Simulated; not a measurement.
# MnV2O6, a composed functional: a self-consistent calculation at fixed positions

Program: an electronic-structure code (development build), plane waves with its own PAW datasets. The cell matches entry 2002874 of the Crystallography Open Database, at 1.006 times its volume per atom.

## Input

Lengths are in Å, energies in eV and positions fractional. Keys for the starting density, mixing and convergence are left out.

```yaml
crystal:
  lattice:
    - [4.65438169, 1.77126055, 0.0]
    - [4.65438169, -1.77126055, 0.0]
    - [2.60888891, 0.0, -6.25513022]
  atoms:
    - { symbol: Mn, position: [0.0, 0.0, 0.0] }
    - { symbol: V, position: [0.8094, 0.8094, 0.6476] }
    - { symbol: V, position: [0.1906, 0.1906, 0.3524] }
    - { symbol: O, position: [0.657, 0.657, 0.8841] }
    - { symbol: O, position: [0.343, 0.343, 0.1159] }
    - { symbol: O, position: [0.9656, 0.9656, 0.7116] }
    - { symbol: O, position: [0.0344, 0.0344, 0.2884] }
    - { symbol: O, position: [0.6939, 0.6939, 0.436] }
    - { symbol: O, position: [0.3061, 0.3061, 0.564] }
kpoints:
  mp_grid: { grid: [6, 6, 3], shift: [0.0, 0.0, 0.5] }
magnetization:
  spin_polarized: false
scf:
  occupations: { method: methfessel_paxton, width: 0.079 }
  lower_state_search: "off"
hamiltonian:
  pseudopotentials: { kind: paw }
  xc:
    exchange: { pbe: { weight: 1.0, kappa: 0.792, mu: 0.2657 } }
    correlation: pbe
basis:
  ecutwfc: 420
```

## Result

- Free energy: -13193.1353 eV per cell, -1465.9039 eV per atom (its zero depends on the PAW datasets)
- Energy extrapolated to zero smearing: -13193.1339 eV per cell
- Valence electrons: 77
- k-points at the start of the run: 34
- Spin: not polarised

Electrons near each atom are the smooth valence density's integral over a sphere (radii in Å: Mn 1.40, V 1.40, O 0.95). The spheres may overlap, only waves up to 11 Å⁻¹ are summed, and the values aren't ionic charges.

| Atom | Electrons |
|---|---|
| Mn 1 | 14.12 |
| V 2 | 14.34 |
| V 3 | 14.34 |
| O 4 | 5.69 |
| O 5 | 5.69 |
| O 6 | 5.71 |
| O 7 | 5.71 |
| O 8 | 5.77 |
| O 9 | 5.77 |

Long-wave Fourier components of the smooth valence density, as its integral over the cell times exp(-iG·r), in electrons:

| h k l | d, Å | Re | Im |
|---|---|---|---|
| 0 0 1 | 6.255 | -4.80 | 0.00 |
| 1 1 1 | 4.424 | 11.6 | 0.00 |
| 1 1 0 | 4.296 | -5.05 | 0.00 |
| 0 1 0 | 3.275 | 17.8 | 0.00 |
| 1 0 0 | 3.275 | 17.8 | 0.00 |
| 1 1 2 | 3.176 | 26.9 | 0.00 |
| 0 0 2 | 3.128 | 5.04 | 0.00 |
| 0 1 1 | 3.094 | -12.1 | 0.00 |
| 1 0 1 | 3.094 | -12.1 | 0.00 |
| 1 1 -1 | 3.037 | 28.7 | 0.00 |
| 0 1 -1 | 2.741 | 18.5 | 0.00 |
| 1 0 -1 | 2.741 | 18.5 | 0.00 |
| 0 1 2 | 2.448 | 0.43 | 0.00 |
| 1 0 2 | 2.448 | 0.43 | 0.00 |

This state isn't known to be the ground state.
